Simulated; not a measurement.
# CoSe, PBE: a self-consistent calculation at fixed positions

Program: an electronic-structure code (development build), plane waves with its own PAW datasets. The system is an isolated atom, molecule or cluster in a periodic box.

## Input

Lengths are in Å, energies in eV and positions fractional. Keys for the starting density, mixing and convergence are left out.

```yaml
crystal:
  lattice:
    - [6.163832, 0.0, 0.0]
    - [0.0, 8.796565, 0.0]
    - [0.0, 0.0, 10.403078]
  atoms:
    - { symbol: Co, position: [0.061103, 0.418294, 0.391022] }
    - { symbol: Se, position: [0.150841, 0.585031, 0.655523] }
kpoints:
  mp_grid: { grid: [1, 1, 1], shift: [0.0, 0.0, 0.0] }
magnetization:
  spin_polarized: false
scf:
  occupations: { method: fermi_dirac }
  lower_state_search: "off"
hamiltonian:
  pseudopotentials: { kind: paw }
  xc: pbe
basis:
  ecutwfc: 420
```

## Result

- Free energy: -10587.7042 eV per cell, -5293.8521 eV per atom (its zero depends on the PAW datasets)
- Energy extrapolated to zero smearing: -10587.3980 eV per cell
- Valence electrons: 33
- k-points at the start of the run: 1
- Spin: not polarised

Electrons near each atom are the smooth valence density's integral over a sphere (radii in Å: Co 1.39, Se 1.40). The spheres may overlap, only waves up to 11 Å⁻¹ are summed, and the values aren't ionic charges.

| Atom | Electrons |
|---|---|
| Co 1 | 15.69 |
| Se 2 | 14.54 |

Long-wave Fourier components of the smooth valence density, as its integral over the cell times exp(-iG·r), in electrons:

| h k l | d, Å | Re | Im |
|---|---|---|---|
| 0 0 1 | 10.403 | -21.4 | 2.67 |
| 0 1 0 | 8.797 | -27.2 | -0.08 |
| 0 1 1 | 6.717 | 6.79 | -0.16 |
| 0 1 -1 | 6.717 | 28.7 | 3.64 |
| 1 0 0 | 6.164 | 22.7 | -17.5 |
| 1 0 1 | 5.303 | -9.61 | 8.74 |
| 1 0 -1 | 5.303 | -21.2 | 12.8 |
| 0 0 2 | 5.202 | -1.97 | 1.82 |
| 1 1 0 | 5.048 | -16.0 | 11.8 |
| 1 -1 0 | 5.048 | -21.9 | 17.1 |
| 1 1 1 | 4.542 | -0.18 | 2.07 |
| 1 1 -1 | 4.542 | 23.9 | -14.1 |
| 1 -1 1 | 4.542 | 16.6 | -16.1 |
| 1 -1 -1 | 4.542 | 11.1 | -7.49 |

This state isn't known to be the ground state.
